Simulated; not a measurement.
# Na4Sb2, r2SCAN: a self-consistent calculation at fixed positions

Program: an electronic-structure code (development build), plane waves with its own PAW datasets. The cell is disordered. It was generated, and needn't be a real material.

## Input

Lengths are in Å, energies in eV and positions fractional. Keys for the starting density, mixing and convergence are left out.

```yaml
crystal:
  lattice:
    - [6.596783, 0.59606, 0.6841]
    - [1.199256, 5.938108, -0.756914]
    - [-0.721022, 0.115001, 4.918152]
  atoms:
    - { symbol: Na, position: [0.409074, 0.680532, 0.107724] }
    - { symbol: Na, position: [0.616661, 0.337432, 0.564519] }
    - { symbol: Na, position: [0.264958, 0.066958, 0.675393] }
    - { symbol: Na, position: [0.798468, 0.791628, 0.644524] }
    - { symbol: Sb, position: [0.96135, 0.009796, 0.184816] }
    - { symbol: Sb, position: [0.998076, 0.468608, 0.086997] }
kpoints:
  mp_grid: { grid: [3, 3, 4], shift: [0.0, 0.0, 0.0] }
magnetization:
  spin_polarized: false
scf:
  occupations: { method: fermi_dirac, width: 0.0485 }
  lower_state_search: "off"
hamiltonian:
  pseudopotentials: { kind: paw }
  xc: r2scan
basis:
  ecutwfc: 500
```

## Result

- Free energy: -18953.6159 eV per cell, -3158.9360 eV per atom (its zero depends on the PAW datasets)
- Energy extrapolated to zero smearing: -18953.6045 eV per cell
- Valence electrons: 66
- k-points at the start of the run: 19
- Spin: not polarised

Electrons near each atom are the smooth valence density's integral over a sphere (radii in Å: Na 1.40, Sb 1.40). The spheres may overlap, only waves up to 11 Å⁻¹ are summed, and the values aren't ionic charges.

| Atom | Electrons |
|---|---|
| Na 1 | 8.23 |
| Na 2 | 8.21 |
| Na 3 | 8.23 |
| Na 4 | 8.28 |
| Sb 5 | 13.09 |
| Sb 6 | 13.03 |

Long-wave Fourier components of the smooth valence density, as its integral over the cell times exp(-iG·r), in electrons:

| h k l | d, Å | Re | Im |
|---|---|---|---|
| 1 0 0 | 6.413 | 15.0 | 4.07 |
| 0 1 0 | 5.836 | 2.07 | 1.62 |
| 1 1 0 | 5.035 | 3.70 | -4.84 |
| 0 0 1 | 4.931 | 5.84 | -6.21 |
| 0 1 -1 | 4.017 | -9.89 | 2.42 |
| 1 0 -1 | 3.920 | 13.3 | 4.82 |
| 1 0 1 | 3.898 | 11.4 | -19.6 |
| 1 -1 0 | 3.838 | 6.97 | -1.94 |
| 1 1 -1 | 3.734 | -0.88 | 7.64 |
| 0 1 1 | 3.558 | -5.44 | 9.09 |
| 1 1 1 | 3.344 | -0.76 | -17.7 |
| 2 0 0 | 3.207 | 8.55 | 9.09 |
| 2 1 0 | 3.192 | -24.3 | 4.17 |
| 1 -1 1 | 3.148 | 7.25 | 21.0 |

This state isn't known to be the ground state.
